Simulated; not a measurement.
# Fe4Ni4O12, PBE +U: a self-consistent calculation at fixed positions

Program: an electronic-structure code (development build), plane waves with its own PAW datasets. The cell is a known structure type with other elements put in, at an estimated volume. It was generated, and needn't be a real material.

## Input

Lengths are in Å, energies in eV and positions fractional. Keys for the starting density, mixing and convergence are left out.

```yaml
crystal:
  lattice:
    - [4.94123621, 0.0, 0.0]
    - [-4.94123621, 8.55848507, 0.0]
    - [-2.47061811, 1.42641418, 4.56142503]
  atoms:
    - { symbol: Fe, position: [0.35543, 0.322285, 0.06629] }
    - { symbol: Fe, position: [0.35543, 0.822285, 0.06629] }
    - { symbol: Fe, position: [0.64457, 0.177715, 0.93371] }
    - { symbol: Fe, position: [0.64457, 0.677715, 0.93371] }
    - { symbol: Ni, position: [0.14643, 0.426785, 0.43929] }
    - { symbol: Ni, position: [0.14643, 0.926785, 0.43929] }
    - { symbol: Ni, position: [0.85357, 0.073215, 0.56071] }
    - { symbol: Ni, position: [0.85357, 0.573215, 0.56071] }
    - { symbol: O, position: [0.56215, 0.389265, 0.73494] }
    - { symbol: O, position: [0.56215, 0.889265, 0.73494] }
    - { symbol: O, position: [0.22147, 0.02434, 0.73494] }
    - { symbol: O, position: [0.22147, 0.52434, 0.73494] }
    - { symbol: O, position: [0.95132, 0.218925, 0.73494] }
    - { symbol: O, position: [0.95132, 0.718925, 0.73494] }
    - { symbol: O, position: [0.43785, 0.110735, 0.26506] }
    - { symbol: O, position: [0.43785, 0.610735, 0.26506] }
    - { symbol: O, position: [0.77853, 0.47566, 0.26506] }
    - { symbol: O, position: [0.77853, 0.97566, 0.26506] }
    - { symbol: O, position: [0.04868, 0.281075, 0.26506] }
    - { symbol: O, position: [0.04868, 0.781075, 0.26506] }
kpoints:
  mp_grid: { grid: [5, 3, 4], shift: [0.5, 0.5, 0.5] }
magnetization:
  spin_polarized: true
scf:
  occupations: { method: fermi_dirac, width: 0.0446 }
hamiltonian:
  pseudopotentials: { kind: paw }
  xc: pbe
  hubbard:
    projectors: all-electron-ortho-atomic
    sites:
      - { species: Fe, l: d, u_eff: 1.96 }
      - { species: Ni, l: d, u_eff: 2.06 }
      - { species: O, l: p, u_eff: 1.51 }
basis:
  ecutwfc: 420
```

## Result

- Free energy: -48063.4699 eV per cell, -2403.1735 eV per atom (its zero depends on the PAW datasets)
- Energy extrapolated to zero smearing: -48063.4499 eV per cell
- Valence electrons: 208
- k-points at the start of the run: 30 (the crystal's symmetry wasn't imposed)
- Spin: collinear

Electrons near each atom are the smooth valence density's integral over a sphere (radii in Å: Fe 1.40, Ni 1.38, O 0.95). The spheres may overlap, only waves up to 11 Å⁻¹ are summed, and the values aren't ionic charges. The spin moments are the program's own, from other spheres that don't overlap.

| Atom | Electrons | Spin moment, μB |
|---|---|---|
| Fe 1 | 15.53 | -3.76 |
| Fe 2 | 15.53 | -3.76 |
| Fe 3 | 15.53 | -3.76 |
| Fe 4 | 15.53 | -3.76 |
| Ni 5 | 18.77 | 0.69 |
| Ni 6 | 18.77 | 0.69 |
| Ni 7 | 18.77 | 0.69 |
| Ni 8 | 18.77 | 0.69 |
| O 9 | 5.72 | -0.19 |
| O 10 | 5.72 | -0.19 |
| O 11 | 5.72 | -0.19 |
| O 12 | 5.72 | -0.19 |
| O 13 | 5.72 | -0.19 |
| O 14 | 5.72 | -0.19 |
| O 15 | 5.72 | -0.19 |
| O 16 | 5.72 | -0.19 |
| O 17 | 5.72 | -0.19 |
| O 18 | 5.72 | -0.19 |
| O 19 | 5.72 | -0.19 |
| O 20 | 5.72 | -0.19 |

Long-wave Fourier components of the smooth valence density, as its integral over the cell times exp(-iG·r), in electrons:

| h k l | d, Å | Re | Im |
|---|---|---|---|
| 0 0 1 | 4.561 | -15.0 | 0.00 |
| 0 2 0 | 4.084 | 9.23 | 0.00 |
| 1 -2 -1 | 4.084 | 9.23 | 0.00 |
| 1 0 0 | 4.084 | 9.23 | 0.00 |
| 0 2 1 | 3.628 | -33.6 | 0.00 |
| 1 0 -1 | 3.628 | -33.6 | 0.00 |
| 1 -2 0 | 3.628 | -33.6 | 0.00 |
| 0 2 -1 | 2.672 | -75.6 | 0.00 |
| 1 -2 -2 | 2.672 | -75.5 | 0.00 |
| 1 0 1 | 2.672 | -75.6 | 0.00 |
| 1 2 0 | 2.471 | 66.0 | 0.00 |
| 1 -4 -1 | 2.471 | 66.0 | 0.00 |
| 2 -2 -1 | 2.471 | 66.0 | 0.00 |
| 0 2 2 | 2.306 | -0.94 | 0.00 |

This state isn't known to be the ground state.
